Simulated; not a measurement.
# Pd6Nd2Si2, r2SCAN: a self-consistent calculation at fixed positions

Program: an electronic-structure code (development build), plane waves with its own PAW datasets. The cell is a known structure type with other elements put in, at an estimated volume. It was generated, and needn't be a real material.

## Input

Lengths are in Å, energies in eV and positions fractional. Keys for the starting density, mixing and convergence are left out.

```yaml
crystal:
  lattice:
    - [4.28589678, 0.0, 0.0]
    - [0.0, 4.28589678, 0.0]
    - [0.0, 0.0, 8.57179355]
  atoms:
    - { symbol: Pd, position: [0.0, 0.5, 0.25], spin: 1.0 }
    - { symbol: Pd, position: [0.0, 0.5, 0.75], spin: -1.0 }
    - { symbol: Pd, position: [0.5, 0.0, 0.25], spin: 1.0 }
    - { symbol: Pd, position: [0.5, 0.0, 0.75], spin: -1.0 }
    - { symbol: Pd, position: [0.5, 0.5, 0.0], spin: 1.0 }
    - { symbol: Pd, position: [0.5, 0.5, 0.5], spin: -1.0 }
    - { symbol: Nd, position: [0.0, 0.0, 0.0], spin: 3.0 }
    - { symbol: Nd, position: [0.0, 0.0, 0.5], spin: -3.0 }
    - { symbol: Si, position: [0.5, 0.5, 0.25] }
    - { symbol: Si, position: [0.5, 0.5, 0.75] }
kpoints:
  mp_grid: { grid: [4, 4, 2], shift: [0.5, 0.5, 0.5] }
magnetization:
  spin_polarized: true
scf:
  occupations: { method: gaussian, width: 0.245 }
hamiltonian:
  pseudopotentials: { kind: paw }
  xc: r2scan
basis:
  ecutwfc: 500
```

## Result

- Free energy: -57885.4611 eV per cell, -5788.5461 eV per atom (its zero depends on the PAW datasets)
- Energy extrapolated to zero smearing: -57885.3129 eV per cell
- Valence electrons: 144
- k-points at the start of the run: 16 (the crystal's symmetry wasn't imposed)
- Spin: collinear
- Total spin moment of the cell: about 0.0 μB

Electrons near each atom are the smooth valence density's integral over a sphere (radii in Å: Pd 1.40, Nd 1.40, Si 1.40). The spheres may overlap, only waves up to 11 Å⁻¹ are summed, and the values aren't ionic charges. The spin moments are the program's own, from other spheres that don't overlap.

| Atom | Electrons | Spin moment, μB |
|---|---|---|
| Pd 1 | 17.85 | 0.00 |
| Pd 2 | 17.85 | 0.00 |
| Pd 3 | 17.85 | 0.00 |
| Pd 4 | 17.85 | 0.00 |
| Pd 5 | 17.85 | 0.00 |
| Pd 6 | 17.85 | 0.00 |
| Nd 7 | 11.59 | 3.26 |
| Nd 8 | 11.59 | -3.26 |
| Si 9 | 5.65 | 0.00 |
| Si 10 | 5.65 | 0.00 |

Long-wave Fourier components of the smooth valence density, as its integral over the cell times exp(-iG·r), in electrons:

| h k l | d, Å | Re | Im |
|---|---|---|---|
| 0 1 0 | 4.286 | -14.7 | 0.00 |
| 1 0 0 | 4.286 | -14.7 | 0.00 |
| 0 0 2 | 4.286 | -14.7 | 0.00 |
| 1 1 0 | 3.031 | -8.02 | 0.00 |
| 1 -1 0 | 3.031 | -8.02 | 0.00 |
| 0 1 2 | 3.031 | -8.02 | 0.00 |
| 0 1 -2 | 3.031 | -8.02 | 0.00 |
| 1 0 2 | 3.031 | -8.03 | 0.00 |
| 1 0 -2 | 3.031 | -8.02 | 0.00 |
| 1 1 2 | 2.474 | 67.3 | 0.00 |
| 1 1 -2 | 2.474 | 67.3 | 0.00 |
| 1 -1 2 | 2.474 | 67.3 | 0.00 |
| 1 -1 -2 | 2.474 | 67.3 | 0.00 |
| 0 2 0 | 2.143 | 56.7 | 0.00 |

This state isn't known to be the ground state. An open f shell has many self-consistent states, and a run often ends in a higher one.
